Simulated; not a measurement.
# Al12Ag12, r2SCAN: a self-consistent calculation at fixed positions

Program: an electronic-structure code (development build), plane waves with its own PAW datasets. The cell is a slab in vacuum. It was generated, and needn't be a real material.

## Input

Lengths are in Å, energies in eV and positions fractional. Keys for the starting density, mixing and convergence are left out.

```yaml
crystal:
  lattice:
    - [9.117378, 0.0, 0.0]
    - [-0.168563, 2.929042, 0.0]
    - [0.0, 0.0, 30.93125037]
  atoms:
    - { symbol: Al, position: [0.145371, 0.493051, 0.27850726] }
    - { symbol: Al, position: [0.211222, 0.975085, 0.35904958] }
    - { symbol: Al, position: [0.263967, 0.467115, 0.43522585] }
    - { symbol: Al, position: [0.322338, 0.945534, 0.51818999] }
    - { symbol: Al, position: [0.371619, 0.417328, 0.60225415] }
    - { symbol: Al, position: [0.419615, 0.931994, 0.67856903] }
    - { symbol: Al, position: [0.934418, 0.024358, 0.31576367] }
    - { symbol: Al, position: [0.990516, 0.46976, 0.39790057] }
    - { symbol: Al, position: [0.045432, 0.934779, 0.48075203] }
    - { symbol: Al, position: [0.103295, 0.382844, 0.55999581] }
    - { symbol: Al, position: [0.151564, 0.938201, 0.63767989] }
    - { symbol: Al, position: [0.200044, 0.413846, 0.72519701] }
    - { symbol: Ag, position: [0.654019, 0.019839, 0.27480299] }
    - { symbol: Ag, position: [0.687251, 0.429349, 0.35480157] }
    - { symbol: Ag, position: [0.752383, 0.938771, 0.43346941] }
    - { symbol: Ag, position: [0.834276, 0.460352, 0.51908789] }
    - { symbol: Ag, position: [0.895569, 0.93672, 0.59971428] }
    - { symbol: Ag, position: [0.944761, 0.391871, 0.68337957] }
    - { symbol: Ag, position: [0.413174, 0.478228, 0.31588441] }
    - { symbol: Ag, position: [0.47104, 0.96349, 0.39233791] }
    - { symbol: Ag, position: [0.531715, 0.454969, 0.47936047] }
    - { symbol: Ag, position: [0.590502, 0.90976, 0.55464957] }
    - { symbol: Ag, position: [0.650283, 0.434148, 0.63892479] }
    - { symbol: Ag, position: [0.701517, 0.887017, 0.72437424] }
kpoints:
  mp_grid: { grid: [2, 6, 1], shift: [0.0, 0.5, 0.0] }
magnetization:
  spin_polarized: false
scf:
  occupations: { method: fermi_dirac }
  lower_state_search: "off"
hamiltonian:
  pseudopotentials: { kind: paw }
  xc: r2scan
efield:
  axis: 3
  dipole_correction: true
basis:
  ecutwfc: 500
```

## Result

- Free energy: -97727.8768 eV per cell, -4071.9949 eV per atom (its zero depends on the PAW datasets)
- Energy extrapolated to zero smearing: -97727.7618 eV per cell
- Valence electrons: 264
- k-points at the start of the run: 6
- Spin: not polarised

Electrons near each atom are the smooth valence density's integral over a sphere (radii in Å: Al 1.40, Ag 1.40). The spheres may overlap, only waves up to 11 Å⁻¹ are summed, and the values aren't ionic charges.

| Atom | Electrons |
|---|---|
| Al 1 | 1.92 |
| Al 2 | 2.20 |
| Al 3 | 2.12 |
| Al 4 | 2.12 |
| Al 5 | 2.13 |
| Al 6 | 1.99 |
| Al 7 | 1.99 |
| Al 8 | 2.05 |
| Al 9 | 2.08 |
| Al 10 | 2.18 |
| Al 11 | 2.16 |
| Al 12 | 1.81 |
| Ag 13 | 17.99 |
| Ag 14 | 18.18 |
| Ag 15 | 18.11 |
| Ag 16 | 18.15 |
| Ag 17 | 18.19 |
| Ag 18 | 18.10 |
| Ag 19 | 18.17 |
| Ag 20 | 18.28 |
| Ag 21 | 18.19 |
| Ag 22 | 18.15 |
| Ag 23 | 18.08 |
| Ag 24 | 17.95 |

Long-wave Fourier components of the smooth valence density, as its integral over the cell times exp(-iG·r), in electrons:

| h k l | d, Å | Re | Im |
|---|---|---|---|
| 0 0 1 | 30.931 | -171 | -2.93 |
| 0 0 2 | 15.466 | 5.54 | 2.37 |
| 0 0 3 | 10.310 | 55.5 | 1.31 |
| 1 0 0 | 9.102 | -50.3 | 97.2 |
| 1 0 1 | 8.732 | 14.9 | -19.6 |
| 1 0 -1 | 8.732 | 49.7 | -106 |
| 1 0 2 | 7.845 | 15.3 | -38.0 |
| 1 0 -2 | 7.845 | -18.4 | 47.6 |
| 0 0 4 | 7.733 | -5.70 | -4.79 |
| 1 0 3 | 6.824 | -9.87 | 18.3 |
| 1 0 -3 | 6.824 | -5.50 | 2.48 |
| 0 0 5 | 6.186 | -31.6 | 5.78 |
| 1 0 4 | 5.893 | -9.59 | 25.3 |
| 1 0 -4 | 5.893 | 5.59 | -9.13 |

This state isn't known to be the ground state.
